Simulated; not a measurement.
# F8Cu2K4, a composed functional: a self-consistent calculation at fixed positions

Program: an electronic-structure code (development build), plane waves with its own PAW datasets. The cell matches entry 1535261 of the Crystallography Open Database, at 1.040 times its volume per atom.

## Input

Lengths are in Å, energies in eV and positions fractional. Keys for the starting density, mixing and convergence are left out.

```yaml
crystal:
  lattice:
    - [-5.982169, 0.0, 0.0]
    - [0.0, -5.982169, 0.0]
    - [2.991085, 0.0, 6.450972]
  atoms:
    - { symbol: F, position: [0.7676, 0.7676, 0.0] }
    - { symbol: F, position: [0.2324, 0.2324, 0.0] }
    - { symbol: F, position: [0.2676, 0.7324, 0.0] }
    - { symbol: F, position: [0.7324, 0.2676, 0.0] }
    - { symbol: Cu, position: [0.0, 0.0, 0.0], spin: 1.0 }
    - { symbol: Cu, position: [0.5, 0.5, 0.0], spin: 1.0 }
    - { symbol: F, position: [0.1523, 0.0, 0.3046] }
    - { symbol: F, position: [0.3477, 0.5, 0.6954] }
    - { symbol: F, position: [0.8477, 0.0, 0.6954] }
    - { symbol: F, position: [0.6523, 0.5, 0.3046] }
    - { symbol: K, position: [0.3568, 0.0, 0.7136] }
    - { symbol: K, position: [0.1432, 0.5, 0.2864] }
    - { symbol: K, position: [0.6432, 0.0, 0.2864] }
    - { symbol: K, position: [0.8568, 0.5, 0.7136] }
kpoints:
  mp_grid: { grid: [4, 3, 3], shift: [0.0, 0.5, 0.0] }
magnetization:
  spin_polarized: true
scf:
  occupations: { method: fermi_dirac }
hamiltonian:
  pseudopotentials: { kind: paw }
  xc: { exchange: pbe, correlation: lda }
basis:
  ecutwfc: 420
```

## Result

- Free energy: -26100.0957 eV per cell, -1864.2925 eV per atom (its zero depends on the PAW datasets)
- Energy extrapolated to zero smearing: -26100.0856 eV per cell
- Valence electrons: 130
- k-points at the start of the run: 14
- Spin: collinear
- Total spin moment of the cell: about 2.0 μB

Electrons near each atom are the smooth valence density's integral over a sphere (radii in Å: F 0.96, Cu 1.40, K 1.40). The spheres may overlap, only waves up to 11 Å⁻¹ are summed, and the values aren't ionic charges. The spin moments are the program's own, from other spheres that don't overlap.

| Atom | Electrons | Spin moment, μB |
|---|---|---|
| F 1 | 6.72 | 0.07 |
| F 2 | 6.72 | 0.07 |
| F 3 | 6.72 | 0.07 |
| F 4 | 6.72 | 0.07 |
| Cu 5 | 18.72 | 0.71 |
| Cu 6 | 18.72 | 0.71 |
| F 7 | 6.69 | 0.07 |
| F 8 | 6.69 | 0.07 |
| F 9 | 6.69 | 0.07 |
| F 10 | 6.69 | 0.07 |
| K 11 | 7.80 | 0.00 |
| K 12 | 7.80 | 0.00 |
| K 13 | 7.80 | 0.00 |
| K 14 | 7.80 | 0.00 |

Long-wave Fourier components of the smooth valence density, as its integral over the cell times exp(-iG·r), in electrons:

| h k l | d, Å | Re | Im |
|---|---|---|---|
| 0 0 1 | 6.451 | 46.2 | 0.00 |
| 1 1 0 | 4.019 | 31.0 | 0.00 |
| 1 1 -1 | 4.019 | 31.0 | 0.00 |
| 1 -1 0 | 4.019 | 31.0 | 0.00 |
| 1 -1 -1 | 4.019 | 31.0 | 0.00 |
| 0 0 2 | 3.225 | 15.4 | 0.00 |
| 1 1 -2 | 3.016 | 26.1 | 0.00 |
| 1 -1 -2 | 3.016 | 26.1 | 0.00 |
| 1 1 1 | 3.016 | 26.1 | 0.00 |
| 1 -1 1 | 3.016 | 26.1 | 0.00 |
| 2 0 -1 | 2.991 | 49.6 | 0.00 |
| 0 2 0 | 2.991 | 49.6 | 0.00 |
| 2 0 -2 | 2.714 | -4.16 | 0.00 |
| 2 0 0 | 2.714 | -4.16 | 0.00 |

This state isn't known to be the ground state.
